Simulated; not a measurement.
# O8B4Ni2, a composed functional +U: a self-consistent calculation at fixed positions

Program: an electronic-structure code (development build), plane waves with its own PAW datasets. The cell is strained, with displaced atoms. It was generated, and needn't be a real material.

## Input

Lengths are in Å, energies in eV and positions fractional. Keys for the starting density, mixing and convergence are left out.

```yaml
crystal:
  lattice:
    - [4.662327, 2.769142, -0.02882]
    - [4.683573, -2.804709, 0.027508]
    - [1.406156, 0.037533, -4.252038]
  atoms:
    - { symbol: O, position: [0.508807, 0.780837, 0.021862] }
    - { symbol: O, position: [0.203273, 0.499327, 0.489676] }
    - { symbol: O, position: [0.518416, 0.207293, 0.979166] }
    - { symbol: O, position: [0.780982, 0.505278, 0.520867] }
    - { symbol: B, position: [0.912983, 0.712559, 0.37628] }
    - { symbol: B, position: [0.293288, 0.073129, 0.137137] }
    - { symbol: B, position: [0.072495, 0.289212, 0.627776] }
    - { symbol: B, position: [0.703121, 0.932179, 0.878976] }
    - { symbol: Ni, position: [0.347509, 0.647602, 0.755244] }
    - { symbol: Ni, position: [0.660743, 0.337718, 0.268317] }
    - { symbol: O, position: [0.955131, 0.775523, 0.021008] }
    - { symbol: O, position: [0.21899, 0.052349, 0.479378] }
    - { symbol: O, position: [0.045064, 0.219145, 0.970095] }
    - { symbol: O, position: [0.7672, 0.959367, 0.51566] }
kpoints:
  mp_grid: { grid: [4, 4, 4], shift: [0.0, 0.0, 0.5] }
magnetization:
  spin_polarized: false
scf:
  occupations: { method: gaussian, width: 0.011 }
  lower_state_search: "off"
hamiltonian:
  pseudopotentials: { kind: paw }
  xc: { exchange: r2scan, correlation: pbe }
  hubbard:
    projectors: all-electron-ortho-atomic
    sites:
      - { species: Ni, l: d, u_eff: 2.81 }
      - { species: O, l: p, u_eff: 2.15 }
basis:
  ecutwfc: 500
```

## Result

- Free energy: -16861.4292 eV per cell, -1204.3878 eV per atom (its zero depends on the PAW datasets)
- Energy extrapolated to zero smearing: -16861.4292 eV per cell
- Valence electrons: 96
- k-points at the start of the run: 32
- Spin: not polarised

Electrons near each atom are the smooth valence density's integral over a sphere (radii in Å: O 0.95, B 1.15, Ni 1.38). The spheres may overlap, only waves up to 11 Å⁻¹ are summed, and the values aren't ionic charges.

| Atom | Electrons |
|---|---|
| O 1 | 5.93 |
| O 2 | 5.94 |
| O 3 | 5.97 |
| O 4 | 5.96 |
| B 5 | 4.67 |
| B 6 | 4.32 |
| B 7 | 4.92 |
| B 8 | 4.76 |
| Ni 9 | 17.46 |
| Ni 10 | 17.58 |
| O 11 | 6.03 |
| O 12 | 6.10 |
| O 13 | 6.03 |
| O 14 | 6.05 |

Eigenvalues of the Hubbard occupation matrices (for one spin):

- O 1 2p: 0.80 0.81 0.90
- O 2 2p: 0.79 0.81 0.91
- O 3 2p: 0.80 0.81 0.90
- O 4 2p: 0.79 0.81 0.90
- Ni 9 3d: 0.21 0.99 1.00 1.00 1.00
- Ni 10 3d: 0.20 0.98 1.00 1.00 1.00
- O 11 2p: 0.74 0.83 0.93
- O 12 2p: 0.74 0.86 0.91
- O 13 2p: 0.74 0.85 0.92
- O 14 2p: 0.75 0.84 0.92

Long-wave Fourier components of the smooth valence density, as its integral over the cell times exp(-iG·r), in electrons:

| h k l | d, Å | Re | Im |
|---|---|---|---|
| 0 1 0 | 4.748 | -11.1 | -0.98 |
| 1 0 0 | 4.691 | -11.1 | 1.66 |
| 1 1 0 | 4.436 | 18.5 | 0.53 |
| 0 0 1 | 4.251 | -1.40 | 0.45 |
| 1 1 1 | 3.706 | -0.44 | 0.49 |
| 1 0 1 | 3.483 | 15.5 | -1.40 |
| 0 1 1 | 3.436 | -13.1 | 0.54 |
| 0 1 -1 | 2.953 | 25.0 | 3.38 |
| 1 0 -1 | 2.897 | -24.6 | -0.63 |
| 1 -1 0 | 2.786 | -5.50 | 1.15 |
| 1 1 -1 | 2.678 | 0.01 | 0.08 |
| 1 2 0 | 2.627 | -18.8 | -1.20 |
| 2 1 0 | 2.598 | -18.9 | -0.17 |
| 2 1 1 | 2.567 | 25.3 | -1.92 |

This state isn't known to be the ground state.
